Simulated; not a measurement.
# Ni2P2, PBE +U: a self-consistent calculation at fixed positions

Program: an electronic-structure code (development build), plane waves with its own PAW datasets. The cell is a known structure type with other elements put in, at an estimated volume. It was generated, and needn't be a real material.

## Input

Lengths are in Å, energies in eV and positions fractional. Keys for the starting density, mixing and convergence are left out.

```yaml
crystal:
  lattice:
    - [4.8191737, 2.40958685, 2.40958685]
    - [2.40958685, 4.8191737, 2.40958685]
    - [2.40958685, 2.40958685, 4.8191737]
  symmetry: { detect: false, time_reversal: true }
  atoms:
    - { symbol: Ni, position: [0.0, 0.0, 0.0], spin: 3.0 }
    - { symbol: Ni, position: [0.5, 0.5, 0.5], spin: -3.0 }
    - { symbol: P, position: [0.25, 0.25, 0.25] }
    - { symbol: P, position: [0.75, 0.75, 0.75] }
kpoints:
  mp_grid: { grid: [6, 6, 6], shift: [0.0, 0.0, 0.0] }
magnetization:
  spin_polarized: true
scf:
  occupations: { method: gaussian, width: 0.043 }
  lower_state_search: "off"
hamiltonian:
  pseudopotentials: { kind: paw }
  xc: pbe
  hubbard:
    projectors: all-electron-ortho-atomic
    sites: [{ l: d, u_eff: 4.73, site: 0 }, { l: d, u_eff: 4.73, site: 1 }]
basis:
  ecutwfc: 420
```

## Result

- Free energy: -13186.7765 eV per cell, -3296.6941 eV per atom (its zero depends on the PAW datasets)
- Energy extrapolated to zero smearing: -13186.7756 eV per cell
- Valence electrons: 46
- k-points at the start of the run: 112
- Spin: collinear
- Total spin moment of the cell: about -0.4 μB

Electrons near each atom are the smooth valence density's integral over a sphere (radii in Å: Ni 1.38, P 1.39). The spheres may overlap, only waves up to 11 Å⁻¹ are summed, and the values aren't ionic charges. The spin moments are the program's own, from other spheres that don't overlap.

| Atom | Electrons | Spin moment, μB |
|---|---|---|
| Ni 1 | 17.80 | -0.19 |
| Ni 2 | 17.80 | -0.19 |
| P 3 | 4.52 | 0.01 |
| P 4 | 4.52 | 0.01 |

Long-wave Fourier components of the smooth valence density, as the integral over the cell of the density times exp(-iG·r), in electrons:

| h k l | d, Å | Re | Im |
|---|---|---|---|
| 0 1 1 | 2.782 | 23.4 | 0.00 |
| 1 0 1 | 2.782 | 23.4 | 0.00 |
| 1 1 0 | 2.782 | 23.4 | 0.00 |
| 2 2 2 | 2.782 | 23.4 | 0.00 |
| 1 2 1 | 2.410 | 25.9 | 0.00 |
| 2 1 1 | 2.410 | 25.9 | 0.00 |
| 1 1 2 | 2.410 | 25.9 | 0.00 |
| 0 1 -1 | 1.704 | 18.1 | 0.00 |
| 1 0 -1 | 1.704 | 18.1 | 0.00 |
| 1 -1 0 | 1.704 | 18.1 | 0.00 |
| 3 2 3 | 1.704 | 18.1 | 0.00 |
| 3 3 2 | 1.704 | 18.1 | 0.00 |
| 2 3 3 | 1.704 | 18.1 | 0.00 |
| 0 2 0 | 1.453 | 15.5 | 0.00 |

This state isn't known to be the ground state.
